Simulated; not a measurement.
# Co2As2, LDA +U: a self-consistent calculation at fixed positions

Program: an electronic-structure code (development build), plane waves with its own PAW datasets. The cell is a known structure type with other elements put in, at an estimated volume. It was generated, and needn't be a real material.

## Input

Lengths are in Å, energies in eV and positions fractional. Keys for the starting density, mixing and convergence are left out.

```yaml
crystal:
  lattice:
    - [2.76184631, 2.76184631, 0.0]
    - [-2.76184631, 2.76184631, 0.0]
    - [0.0, 0.0, 5.52369263]
  atoms:
    - { symbol: Co, position: [0.0, 0.0, 0.0], spin: 4.0 }
    - { symbol: Co, position: [0.5, 0.5, 0.5], spin: 4.0 }
    - { symbol: As, position: [0.5, 0.0, 0.25] }
    - { symbol: As, position: [0.0, 0.5, 0.75] }
kpoints:
  mp_grid: { grid: [5, 5, 3], shift: [0.0, 0.0, 0.5] }
magnetization:
  spin_polarized: true
scf:
  occupations: { method: fermi_dirac, width: 0.0142 }
hamiltonian:
  pseudopotentials: { kind: paw }
  xc: lda
  hubbard:
    projectors: all-electron-ortho-atomic
    sites: [{ species: Co, l: d, u_eff: 6.96 }]
basis:
  ecutwfc: 420
```

## Result

- Free energy: -19664.1524 eV per cell, -4916.0381 eV per atom (its zero depends on the PAW datasets)
- Energy extrapolated to zero smearing: -19664.1518 eV per cell
- Valence electrons: 64
- k-points at the start of the run: 38 (the crystal's symmetry wasn't imposed)
- Spin: collinear
- Total spin moment of the cell: about 3.7 μB

Electrons near each atom are the smooth valence density's integral over a sphere (radii in Å: Co 1.39, As 1.40). The spheres may overlap, only waves up to 11 Å⁻¹ are summed, and the values aren't ionic charges. The spin moments are the program's own, from other spheres that don't overlap.

| Atom | Electrons | Spin moment, μB |
|---|---|---|
| Co 1 | 16.53 | 1.88 |
| Co 2 | 16.53 | 1.88 |
| As 3 | 14.06 | -0.09 |
| As 4 | 14.06 | -0.09 |

Long-wave Fourier components of the smooth valence density, as the integral over the cell of the density times exp(-iG·r), in electrons:

| h k l | d, Å | Re | Im |
|---|---|---|---|
| 0 1 1 | 3.189 | 25.8 | -20.8 |
| 0 1 -1 | 3.189 | 25.8 | 20.8 |
| 1 0 1 | 3.189 | 25.8 | 20.8 |
| 1 0 -1 | 3.189 | 25.8 | -20.8 |
| 0 0 2 | 2.762 | 5.05 | 0.00 |
| 1 1 0 | 2.762 | 5.20 | 0.00 |
| 1 -1 0 | 2.762 | 5.07 | 0.00 |
| 1 1 2 | 1.953 | 32.9 | 0.00 |
| 1 1 -2 | 1.953 | 32.9 | 0.00 |
| 1 -1 2 | 1.953 | 32.7 | 0.00 |
| 1 -1 -2 | 1.953 | 32.7 | 0.00 |
| 0 2 0 | 1.953 | 32.8 | 0.00 |
| 2 0 0 | 1.953 | 32.8 | 0.00 |
| 0 1 3 | 1.665 | 16.1 | 11.6 |

This state isn't known to be the ground state.
